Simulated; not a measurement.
# RbZn4As3, r2SCAN: a self-consistent calculation at fixed positions

Program: an electronic-structure code (development build), plane waves with its own PAW datasets. The cell is a slab in vacuum. It was generated, and needn't be a real material.

## Input

Lengths are in Å, energies in eV and positions fractional. Keys for the starting density, mixing and convergence are left out.

```yaml
crystal:
  lattice:
    - [4.033108, 0.0, 0.0]
    - [-0.007661, -10.284977, 0.0]
    - [0.0, 0.0, 19.08668854]
  atoms:
    - { symbol: Rb, position: [0.003475, 0.504578, 0.55323034] }
    - { symbol: Zn, position: [0.483279, 0.15979, 0.55140882] }
    - { symbol: Zn, position: [0.003984, 0.157654, 0.44648682] }
    - { symbol: Zn, position: [0.5006, 0.841013, 0.55426322] }
    - { symbol: Zn, position: [0.985856, 0.84216, 0.44922777] }
    - { symbol: As, position: [0.509488, 0.282375, 0.44533655] }
    - { symbol: As, position: [0.495784, 0.711385, 0.44793726] }
    - { symbol: As, position: [0.993063, 0.998107, 0.55466345] }
kpoints:
  mp_grid: { grid: [5, 2, 1], shift: [0.5, 0.0, 0.0] }
magnetization:
  spin_polarized: false
scf:
  occupations: { method: fermi_dirac, width: 0.0239 }
  lower_state_search: "off"
hamiltonian:
  pseudopotentials: { kind: paw }
  xc: r2scan
efield:
  axis: 3
  dipole_correction: true
basis:
  ecutwfc: 500
```

## Result

- Free energy: -31174.0292 eV per cell, -3896.7536 eV per atom (its zero depends on the PAW datasets)
- Energy extrapolated to zero smearing: -31174.0292 eV per cell
- Valence electrons: 102
- k-points at the start of the run: 6
- Spin: not polarised

Electrons near each atom are the smooth valence density's integral over a sphere (radii in Å: Rb 1.40, Zn 1.40, As 1.40). The spheres may overlap, only waves up to 11 Å⁻¹ are summed, and the values aren't ionic charges.

| Atom | Electrons |
|---|---|
| Rb 1 | 7.44 |
| Zn 2 | 11.19 |
| Zn 3 | 11.28 |
| Zn 4 | 11.19 |
| Zn 5 | 11.26 |
| As 6 | 14.11 |
| As 7 | 14.09 |
| As 8 | 14.18 |

Long-wave Fourier components of the smooth valence density, as its integral over the cell times exp(-iG·r), in electrons:

| h k l | d, Å | Re | Im |
|---|---|---|---|
| 0 0 1 | 19.087 | -95.2 | -1.91 |
| 0 1 0 | 10.285 | 25.0 | 0.27 |
| 0 0 2 | 9.543 | 76.3 | 3.67 |
| 0 1 1 | 9.054 | -24.1 | 4.18 |
| 0 1 -1 | 9.054 | -22.7 | -4.82 |
| 0 1 2 | 6.996 | 20.1 | -7.73 |
| 0 1 -2 | 6.996 | 17.8 | 8.64 |
| 0 0 3 | 6.362 | -49.6 | -5.08 |
| 0 1 3 | 5.411 | -13.6 | 9.89 |
| 0 1 -3 | 5.411 | -11.2 | -11.1 |
| 0 2 0 | 5.143 | -21.0 | -0.96 |
| 0 2 1 | 4.965 | 19.2 | 14.8 |
| 0 2 -1 | 4.965 | 20.3 | -12.9 |
| 0 0 4 | 4.772 | 20.1 | 5.98 |

This state isn't known to be the ground state.
